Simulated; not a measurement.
# Hg2P2S6, r2SCAN: a self-consistent calculation at fixed positions

Program: an electronic-structure code (development build), plane waves with its own PAW datasets. The cell is a known structure type with other elements put in, at an estimated volume. It was generated, and needn't be a real material.

## Input

Lengths are in Å, energies in eV and positions fractional. Keys for the starting density, mixing and convergence are left out.

```yaml
crystal:
  lattice:
    - [5.882385, 3.70811, 0.0]
    - [5.882385, -3.70811, 0.0]
    - [4.017471, 0.0, -5.617403]
  atoms:
    - { symbol: Hg, position: [0.2407, 0.7593, 0.0] }
    - { symbol: Hg, position: [0.7593, 0.2407, 0.0] }
    - { symbol: P, position: [0.1539, 0.1539, 0.4194] }
    - { symbol: P, position: [0.8461, 0.8461, 0.5806] }
    - { symbol: S, position: [0.7788, 0.2212, 0.5] }
    - { symbol: S, position: [0.2212, 0.7788, 0.5] }
    - { symbol: S, position: [0.1978, 0.1978, 0.6739] }
    - { symbol: S, position: [0.8022, 0.8022, 0.3261] }
    - { symbol: S, position: [0.3192, 0.3192, 0.0615] }
    - { symbol: S, position: [0.6808, 0.6808, 0.9385] }
kpoints:
  mp_grid: { grid: [3, 3, 3], shift: [0.5, 0.5, 0.5] }
magnetization:
  spin_polarized: false
scf:
  occupations: { method: methfessel_paxton, width: 0.0283 }
  lower_state_search: "off"
hamiltonian:
  pseudopotentials: { kind: paw }
  xc: r2scan
basis:
  ecutwfc: 500
```

## Result

- Free energy: -34608.8546 eV per cell, -3460.8855 eV per atom (its zero depends on the PAW datasets)
- Energy extrapolated to zero smearing: -34608.8542 eV per cell
- Valence electrons: 86
- k-points at the start of the run: 10
- Spin: not polarised

Electrons near each atom are the smooth valence density's integral over a sphere (radii in Å: Hg 1.40, P 1.39, S 1.32). The spheres may overlap, only waves up to 11 Å⁻¹ are summed, and the values aren't ionic charges.

| Atom | Electrons |
|---|---|
| Hg 1 | 18.49 |
| Hg 2 | 18.49 |
| P 3 | 4.99 |
| P 4 | 4.99 |
| S 5 | 5.29 |
| S 6 | 5.29 |
| S 7 | 5.30 |
| S 8 | 5.30 |
| S 9 | 5.34 |
| S 10 | 5.34 |

Long-wave Fourier components of the smooth valence density, as the integral over the cell of the density times exp(-iG·r), in electrons:

| h k l | d, Å | Re | Im |
|---|---|---|---|
| 0 1 0 | 5.862 | 6.97 | 0.00 |
| 1 0 0 | 5.862 | 6.97 | 0.00 |
| 0 0 1 | 5.617 | 23.1 | 0.00 |
| 1 1 1 | 5.583 | 29.5 | 0.00 |
| 0 1 1 | 5.054 | -5.93 | 0.00 |
| 1 0 1 | 5.054 | -5.93 | 0.00 |
| 1 1 0 | 4.785 | 26.6 | 0.00 |
| 1 -1 0 | 3.708 | -16.8 | 0.00 |
| 0 1 -1 | 3.483 | -6.53 | 0.00 |
| 1 0 -1 | 3.483 | -6.53 | 0.00 |
| 1 2 1 | 3.466 | 9.23 | 0.00 |
| 2 1 1 | 3.466 | 9.23 | 0.00 |
| 1 1 2 | 3.453 | 36.7 | 0.00 |
| 1 -1 1 | 3.095 | -21.0 | 0.00 |

This state isn't known to be the ground state.
